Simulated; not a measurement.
# Tl2La2, r2SCAN with spin-orbit coupling: a self-consistent calculation at fixed positions

Program: an electronic-structure code (development build), plane waves with its own PAW datasets. The cell is strained, with displaced atoms. It was generated, and needn't be a real material.

## Input

Lengths are in Å, energies in eV and positions fractional. Keys for the starting density, mixing and convergence are left out.

```yaml
crystal:
  lattice:
    - [7.848149, 0.030345, 0.04413]
    - [0.015173, 4.017842, -0.034148]
    - [0.022065, -0.034148, 3.894635]
  atoms:
    - { symbol: Tl, position: [0.308627, 0.485476, 0.476641] }
    - { symbol: Tl, position: [0.791369, 0.597936, 0.50489] }
    - { symbol: La, position: [0.999929, 0.012905, 0.036609] }
    - { symbol: La, position: [0.537847, 0.962393, 0.879683] }
kpoints:
  mp_grid: { grid: [3, 5, 5], shift: [0.0, 0.5, 0.5] }
magnetization:
  noncollinear: true
  spin_orbit: true
scf:
  occupations: { method: fermi_dirac }
hamiltonian:
  pseudopotentials: { kind: paw_fr }
  xc: r2scan
basis:
  ecutwfc: 500
```

## Result

- Free energy: -35354.1599 eV per cell, -8838.5400 eV per atom (its zero depends on the PAW datasets)
- Energy extrapolated to zero smearing: -35354.1091 eV per cell
- Valence electrons: 48
- k-points at the start of the run: 38
- Spin: spinor wavefunctions, with every site's spin moment under 0.01 μB

Electrons near each atom are the smooth valence density's integral over a sphere (radii in Å: Tl 1.40, La 1.40). The spheres may overlap, only waves up to 11 Å⁻¹ are summed, and the values aren't ionic charges.

| Atom | Electrons |
|---|---|
| Tl 1 | 11.41 |
| Tl 2 | 11.59 |
| La 3 | 8.21 |
| La 4 | 8.27 |

Long-wave Fourier components of the smooth valence density, as its integral over the cell times exp(-iG·r), in electrons:

| h k l | d, Å | Re | Im |
|---|---|---|---|
| 1 0 0 | 7.848 | -0.96 | 2.59 |
| 0 1 0 | 4.017 | -4.70 | 5.36 |
| 2 0 0 | 3.924 | -3.36 | 7.76 |
| 0 0 1 | 3.894 | -7.86 | 1.63 |
| 1 1 0 | 3.587 | -4.17 | 2.24 |
| 1 -1 0 | 3.565 | 7.07 | 2.43 |
| 1 0 1 | 3.504 | -0.03 | -3.54 |
| 1 0 -1 | 3.473 | 4.27 | 4.51 |
| 0 1 -1 | 2.821 | 18.3 | -5.13 |
| 2 1 0 | 2.818 | 14.7 | -10.8 |
| 2 -1 0 | 2.796 | 16.7 | -6.01 |
| 2 0 1 | 2.780 | 17.2 | -6.64 |
| 0 1 1 | 2.772 | 16.2 | -0.52 |
| 2 0 -1 | 2.748 | 13.8 | -10.1 |

This state isn't known to be the ground state.
